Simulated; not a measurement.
# Au2Rb2Se2, r2SCAN: a self-consistent calculation at fixed positions

Program: an electronic-structure code (development build), plane waves with its own PAW datasets. The cell is strained, with displaced atoms. It was generated, and needn't be a real material.

## Input

Lengths are in Å, energies in eV and positions fractional. Keys for the starting density, mixing and convergence are left out.

```yaml
crystal:
  lattice:
    - [3.391129, 4.222129, 0.00596]
    - [3.352365, -4.190576, 0.051827]
    - [-0.057463, 0.037125, -6.658234]
  atoms:
    - { symbol: Au, position: [0.985783, 0.949951, 0.012285] }
    - { symbol: Au, position: [0.015445, 0.003553, 0.49893] }
    - { symbol: Rb, position: [0.370063, 0.617727, 0.709488] }
    - { symbol: Rb, position: [0.637736, 0.39142, 0.262638] }
    - { symbol: Se, position: [0.778618, 0.214913, 0.724323] }
    - { symbol: Se, position: [0.214203, 0.710591, 0.249116] }
kpoints:
  mp_grid: { grid: [4, 4, 3], shift: [0.0, 0.5, 0.5] }
magnetization:
  spin_polarized: false
scf:
  occupations: { method: fermi_dirac, width: 0.117 }
  lower_state_search: "off"
hamiltonian:
  pseudopotentials: { kind: paw }
  xc: r2scan
basis:
  ecutwfc: 500
```

## Result

- Free energy: -43843.5462 eV per cell, -7307.2577 eV per atom (its zero depends on the PAW datasets)
- Energy extrapolated to zero smearing: -43843.5462 eV per cell
- Valence electrons: 88
- k-points at the start of the run: 24
- Spin: not polarised

Electrons near each atom are the smooth valence density's integral over a sphere (radii in Å: Au 1.40, Rb 1.40, Se 1.40). The spheres may overlap, only waves up to 11 Å⁻¹ are summed, and the values aren't ionic charges.

| Atom | Electrons |
|---|---|
| Au 1 | 17.73 |
| Au 2 | 17.85 |
| Rb 3 | 7.47 |
| Rb 4 | 7.49 |
| Se 5 | 15.06 |
| Se 6 | 15.04 |

Long-wave Fourier components of the smooth valence density, as the integral over the cell of the density times exp(-iG·r), in electrons:

| h k l | d, Å | Re | Im |
|---|---|---|---|
| 0 0 1 | 6.657 | -4.78 | -1.84 |
| 1 0 0 | 5.285 | 28.9 | 0.22 |
| 0 1 0 | 5.237 | 21.0 | 4.84 |
| 1 -1 0 | 4.206 | 4.06 | 1.02 |
| 0 1 -1 | 4.157 | -17.8 | 1.14 |
| 1 0 -1 | 4.153 | 17.6 | 3.22 |
| 1 0 1 | 4.126 | -15.7 | -0.59 |
| 0 1 1 | 4.076 | 18.1 | 11.3 |
| 1 -1 1 | 3.574 | -13.1 | -3.66 |
| 1 -1 -1 | 3.538 | 15.7 | -3.53 |
| 1 1 0 | 3.371 | 55.8 | 8.76 |
| 0 0 2 | 3.329 | -6.12 | -7.19 |
| 1 1 -1 | 3.029 | -7.77 | 5.89 |
| 1 1 1 | 2.987 | -0.17 | 5.91 |

This state isn't known to be the ground state.
